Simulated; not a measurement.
# Cl6Sb2NaMn, PBE: a self-consistent calculation at fixed positions

Program: an electronic-structure code (development build), plane waves with its own PAW datasets. The cell is a known structure type with other elements put in, at an estimated volume. It was generated, and needn't be a real material.

## Input

Lengths are in Å, energies in eV and positions fractional. Keys for the starting density, mixing and convergence are left out.

```yaml
crystal:
  lattice:
    - [0.0, 5.151443, 5.151443]
    - [5.151443, 0.0, 5.151443]
    - [5.151443, 5.151443, 0.0]
  atoms:
    - { symbol: Cl, position: [0.75, 0.25, 0.25] }
    - { symbol: Cl, position: [0.25, 0.75, 0.25] }
    - { symbol: Cl, position: [0.25, 0.75, 0.75] }
    - { symbol: Cl, position: [0.75, 0.25, 0.75] }
    - { symbol: Cl, position: [0.25, 0.25, 0.75] }
    - { symbol: Cl, position: [0.75, 0.75, 0.25] }
    - { symbol: Sb, position: [0.25, 0.25, 0.25] }
    - { symbol: Sb, position: [0.75, 0.75, 0.75] }
    - { symbol: Na, position: [0.5, 0.5, 0.5] }
    - { symbol: Mn, position: [0.0, 0.0, 0.0] }
kpoints:
  mp_grid: { grid: [3, 3, 3], shift: [0.0, 0.0, 0.0] }
magnetization:
  spin_polarized: false
scf:
  occupations: { method: fermi_dirac }
  lower_state_search: "off"
hamiltonian:
  pseudopotentials: { kind: paw }
  xc: pbe
basis:
  ecutwfc: 420
```

## Result

- Free energy: -24832.9469 eV per cell, -2483.2947 eV per atom (its zero depends on the PAW datasets)
- Energy extrapolated to zero smearing: -24832.6720 eV per cell
- Valence electrons: 96
- k-points at the start of the run: 4
- Spin: not polarised

Electrons near each atom are the smooth valence density's integral over a sphere (radii in Å: Cl 1.28, Sb 1.40, Na 1.40, Mn 1.40). The spheres may overlap, only waves up to 11 Å⁻¹ are summed, and the values aren't ionic charges.

| Atom | Electrons |
|---|---|
| Cl 1 | 6.12 |
| Cl 2 | 6.12 |
| Cl 3 | 6.12 |
| Cl 4 | 6.12 |
| Cl 5 | 6.12 |
| Cl 6 | 6.12 |
| Sb 7 | 12.59 |
| Sb 8 | 12.59 |
| Na 9 | 8.48 |
| Mn 10 | 13.89 |

Long-wave Fourier components of the smooth valence density, as its integral over the cell times exp(-iG·r), in electrons:

| h k l | d, Å | Re | Im |
|---|---|---|---|
| 0 0 1 | 5.948 | 5.27 | 0.00 |
| 0 1 0 | 5.948 | 5.27 | 0.00 |
| 1 0 0 | 5.948 | 5.27 | 0.00 |
| 1 1 1 | 5.948 | 5.27 | 0.00 |
| 0 1 1 | 5.151 | 7.97 | 0.00 |
| 1 0 1 | 5.151 | 7.97 | 0.00 |
| 1 1 0 | 5.151 | 7.97 | 0.00 |
| 0 1 -1 | 3.643 | 29.6 | 0.00 |
| 1 0 -1 | 3.643 | 29.6 | 0.00 |
| 1 1 2 | 3.643 | 29.6 | 0.00 |
| 1 2 1 | 3.643 | 29.6 | 0.00 |
| 1 -1 0 | 3.643 | 29.6 | 0.00 |
| 2 1 1 | 3.643 | 29.6 | 0.00 |
| 0 1 2 | 3.106 | 3.77 | 0.00 |

This state isn't known to be the ground state.
